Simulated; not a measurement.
# Ca4Si4Mg4, LDA: a self-consistent calculation at fixed positions

Program: an electronic-structure code (development build), plane waves with its own PAW datasets. The cell is strained, with displaced atoms. It was generated, and needn't be a real material.

## Input

Lengths are in Å, energies in eV and positions fractional. Keys for the starting density, mixing and convergence are left out.

```yaml
crystal:
  lattice:
    - [7.345551, 0.002314, 0.000505]
    - [0.00137, 4.347134, 0.005434]
    - [0.000562, 0.010205, 8.24549]
  atoms:
    - { symbol: Ca, position: [0.973517, 0.325223, 0.708286] }
    - { symbol: Ca, position: [0.479581, 0.760637, 0.16175] }
    - { symbol: Ca, position: [0.495714, 0.260805, 0.815486] }
    - { symbol: Ca, position: [0.936755, 0.80805, 0.311323] }
    - { symbol: Si, position: [0.274851, 0.244623, 0.393453] }
    - { symbol: Si, position: [0.203697, 0.732257, 0.929681] }
    - { symbol: Si, position: [0.808207, 0.22364, 0.154548] }
    - { symbol: Si, position: [0.688532, 0.767067, 0.633713] }
    - { symbol: Mg, position: [0.170116, 0.268396, 0.039615] }
    - { symbol: Mg, position: [0.415825, 0.721011, 0.603316] }
    - { symbol: Mg, position: [0.648619, 0.302884, 0.497628] }
    - { symbol: Mg, position: [0.839987, 0.66787, 0.909835] }
kpoints:
  mp_grid: { grid: [3, 4, 3], shift: [0.5, 0.5, 0.5] }
magnetization:
  spin_polarized: false
scf:
  occupations: { method: gaussian, width: 0.0991 }
  lower_state_search: "off"
hamiltonian:
  pseudopotentials: { kind: paw }
  xc: lda
basis:
  ecutwfc: 420
```

## Result

- Free energy: -17130.5179 eV per cell, -1427.5432 eV per atom (its zero depends on the PAW datasets)
- Energy extrapolated to zero smearing: -17130.5072 eV per cell
- Valence electrons: 96
- k-points at the start of the run: 18
- Spin: not polarised

Electrons near each atom are the smooth valence density's integral over a sphere (radii in Å: Ca 1.40, Si 1.40, Mg 1.40). The spheres may overlap, only waves up to 11 Å⁻¹ are summed, and the values aren't ionic charges.

| Atom | Electrons |
|---|---|
| Ca 1 | 8.58 |
| Ca 2 | 8.49 |
| Ca 3 | 8.62 |
| Ca 4 | 8.62 |
| Si 5 | 3.01 |
| Si 6 | 3.45 |
| Si 7 | 3.26 |
| Si 8 | 3.75 |
| Mg 9 | 9.32 |
| Mg 10 | 9.44 |
| Mg 11 | 9.27 |
| Mg 12 | 9.17 |

Long-wave Fourier components of the smooth valence density, as the integral over the cell of the density times exp(-iG·r), in electrons:

| h k l | d, Å | Re | Im |
|---|---|---|---|
| 0 0 1 | 8.245 | 2.84 | 8.21 |
| 1 0 0 | 7.346 | -4.43 | 5.63 |
| 1 0 1 | 5.485 | 6.90 | -11.2 |
| 1 0 -1 | 5.484 | 11.9 | -3.45 |
| 0 1 0 | 4.347 | -9.50 | -0.28 |
| 0 0 2 | 4.123 | 2.51 | -4.32 |
| 0 1 1 | 3.849 | 7.23 | -8.61 |
| 0 1 -1 | 3.841 | -8.70 | 9.39 |
| 1 1 0 | 3.742 | -4.07 | -5.69 |
| 1 -1 0 | 3.740 | 2.94 | 0.10 |
| 2 0 0 | 3.673 | 11.8 | 8.08 |
| 1 0 2 | 3.595 | -12.3 | 7.84 |
| 1 0 -2 | 3.595 | 4.79 | -13.1 |
| 1 1 1 | 3.410 | -15.8 | -3.19 |

This state isn't known to be the ground state.
